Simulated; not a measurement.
# Cs2Au2Cl6, a composed functional: a self-consistent calculation at fixed positions

Program: an electronic-structure code (development build), plane waves with its own PAW datasets. The cell is a slab in vacuum. It was generated, and needn't be a real material.

## Input

Lengths are in Å, energies in eV and positions fractional. Keys for the starting density, mixing and convergence are left out.

```yaml
crystal:
  lattice:
    - [7.453975, 0.0, 0.0]
    - [3.824699, 6.475707, 0.0]
    - [0.0, 0.0, 21.79814649]
  atoms:
    - { symbol: Cs, position: [0.540013, 0.555981, 0.61005859] }
    - { symbol: Cs, position: [0.917485, 0.867664, 0.48110803] }
    - { symbol: Au, position: [0.530952, 0.538344, 0.38994141] }
    - { symbol: Au, position: [0.212895, 0.210147, 0.52253881] }
    - { symbol: Cl, position: [0.525781, 0.067113, 0.59456061] }
    - { symbol: Cl, position: [0.377135, 0.342336, 0.45761292] }
    - { symbol: Cl, position: [0.905958, 0.363415, 0.4641368] }
    - { symbol: Cl, position: [0.047941, 0.080379, 0.6037112] }
    - { symbol: Cl, position: [0.039162, 0.563828, 0.60391898] }
    - { symbol: Cl, position: [0.33801, 0.925163, 0.46644432] }
kpoints:
  mp_grid: { grid: [3, 3, 1], shift: [0.0, 0.0, 0.0] }
magnetization:
  spin_polarized: false
scf:
  occupations: { method: gaussian, width: 0.1626 }
  lower_state_search: "off"
hamiltonian:
  pseudopotentials: { kind: paw }
  xc:
    exchange: { pbe: { weight: 1.0, kappa: 1.022, mu: 0.1275 } }
    correlation: lyp
efield:
  axis: 3
  dipole_correction: true
basis:
  ecutwfc: 420
```

## Result

- Free energy: -43496.0630 eV per cell, -4349.6063 eV per atom (its zero depends on the PAW datasets)
- Energy extrapolated to zero smearing: -43496.0465 eV per cell
- Valence electrons: 98
- k-points at the start of the run: 5
- Spin: not polarised

Electrons near each atom are the smooth valence density's integral over a sphere (radii in Å: Cs 1.40, Au 1.40, Cl 1.28). The spheres may overlap, only waves up to 11 Å⁻¹ are summed, and the values aren't ionic charges.

| Atom | Electrons |
|---|---|
| Cs 1 | 6.65 |
| Cs 2 | 6.67 |
| Au 3 | 17.53 |
| Au 4 | 17.85 |
| Cl 5 | 6.10 |
| Cl 6 | 6.16 |
| Cl 7 | 6.17 |
| Cl 8 | 6.10 |
| Cl 9 | 6.07 |
| Cl 10 | 6.26 |

Long-wave Fourier components of the smooth valence density, as the integral over the cell of the density times exp(-iG·r), in electrons:

| h k l | d, Å | Re | Im |
|---|---|---|---|
| 0 0 1 | 21.798 | -85.4 | 2.72 |
| 0 0 2 | 10.899 | 54.0 | -3.40 |
| 0 0 3 | 7.266 | -18.7 | 1.48 |
| 1 1 0 | 6.502 | -0.69 | -15.6 |
| 0 1 0 | 6.476 | -10.6 | -14.9 |
| 1 0 0 | 6.418 | -9.99 | -16.4 |
| 1 1 1 | 6.231 | 1.42 | 2.13 |
| 1 1 -1 | 6.231 | 6.96 | 24.5 |
| 0 1 1 | 6.208 | 10.1 | 25.3 |
| 0 1 -1 | 6.208 | 2.35 | 5.27 |
| 1 0 1 | 6.157 | 9.77 | 27.2 |
| 1 0 -1 | 6.157 | 2.38 | 5.74 |
| 1 1 2 | 5.584 | -8.42 | 10.1 |
| 1 1 -2 | 5.584 | -16.6 | -25.5 |

This state isn't known to be the ground state.
